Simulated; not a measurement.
# Ca8As4, revPBE: a self-consistent calculation at fixed positions

Program: an electronic-structure code (development build), plane waves with its own PAW datasets. The cell is a known structure type with other elements put in, then strained and with its atoms displaced. It was generated, and needn't be a real material.

## Input

Lengths are in Å, energies in eV and positions fractional. Keys for the starting density, mixing and convergence are left out.

```yaml
crystal:
  lattice:
    - [7.155169, -0.006791, -0.022107]
    - [-0.005014, 5.275315, 0.013548]
    - [-0.030358, 0.025198, 9.845855]
  atoms:
    - { symbol: Ca, position: [0.027442, 0.157747, 0.702152] }
    - { symbol: Ca, position: [0.499484, 0.726647, 0.219086] }
    - { symbol: Ca, position: [0.535204, 0.270961, 0.802492] }
    - { symbol: Ca, position: [0.962202, 0.768965, 0.281517] }
    - { symbol: As, position: [0.23603, 0.259312, 0.39429] }
    - { symbol: As, position: [0.272384, 0.791075, 0.889773] }
    - { symbol: As, position: [0.731099, 0.253104, 0.09938] }
    - { symbol: As, position: [0.754878, 0.749328, 0.599095] }
    - { symbol: Ca, position: [0.168615, 0.219715, 0.060699] }
    - { symbol: Ca, position: [0.319465, 0.741043, 0.534305] }
    - { symbol: Ca, position: [0.657017, 0.246725, 0.423332] }
    - { symbol: Ca, position: [0.855726, 0.741812, 0.92954] }
kpoints:
  mp_grid: { grid: [3, 4, 2], shift: [0.0, 0.0, 0.0] }
magnetization:
  spin_polarized: false
scf:
  occupations: { method: methfessel_paxton, width: 0.1263 }
  lower_state_search: "off"
hamiltonian:
  pseudopotentials: { kind: paw }
  xc: revpbe
basis:
  ecutwfc: 420
```

## Result

- Free energy: -34009.0009 eV per cell, -2834.0834 eV per atom (its zero depends on the PAW datasets)
- Energy extrapolated to zero smearing: -34009.0038 eV per cell
- Valence electrons: 140
- k-points at the start of the run: 14
- Spin: not polarised

Electrons near each atom are the smooth valence density's integral over a sphere (radii in Å: Ca 1.40, As 1.40). The spheres may overlap, only waves up to 11 Å⁻¹ are summed, and the values aren't ionic charges.

| Atom | Electrons |
|---|---|
| Ca 1 | 8.39 |
| Ca 2 | 8.39 |
| Ca 3 | 8.34 |
| Ca 4 | 8.38 |
| As 5 | 13.95 |
| As 6 | 13.93 |
| As 7 | 13.92 |
| As 8 | 13.89 |
| Ca 9 | 8.40 |
| Ca 10 | 8.41 |
| Ca 11 | 8.41 |
| Ca 12 | 8.41 |

Long-wave Fourier components of the smooth valence density, as its integral over the cell times exp(-iG·r), in electrons:

| h k l | d, Å | Re | Im |
|---|---|---|---|
| 0 0 1 | 9.846 | -0.33 | -2.06 |
| 1 0 0 | 7.155 | -0.95 | 1.18 |
| 1 0 -1 | 5.805 | 2.57 | -0.48 |
| 1 0 1 | 5.771 | 4.65 | 2.88 |
| 0 1 0 | 5.275 | 6.19 | 1.00 |
| 0 0 2 | 4.923 | 8.83 | 4.96 |
| 0 1 1 | 4.660 | -11.6 | 2.51 |
| 0 1 -1 | 4.640 | 16.1 | -7.49 |
| 1 -1 0 | 4.250 | 7.56 | -6.14 |
| 1 1 0 | 4.242 | 5.66 | -2.53 |
| 1 0 -2 | 4.067 | -28.1 | 0.86 |
| 1 0 2 | 4.044 | 27.7 | -5.86 |
| 1 -1 -1 | 3.913 | -21.3 | -7.22 |
| 1 1 1 | 3.897 | 18.5 | 0.57 |

This state isn't known to be the ground state.
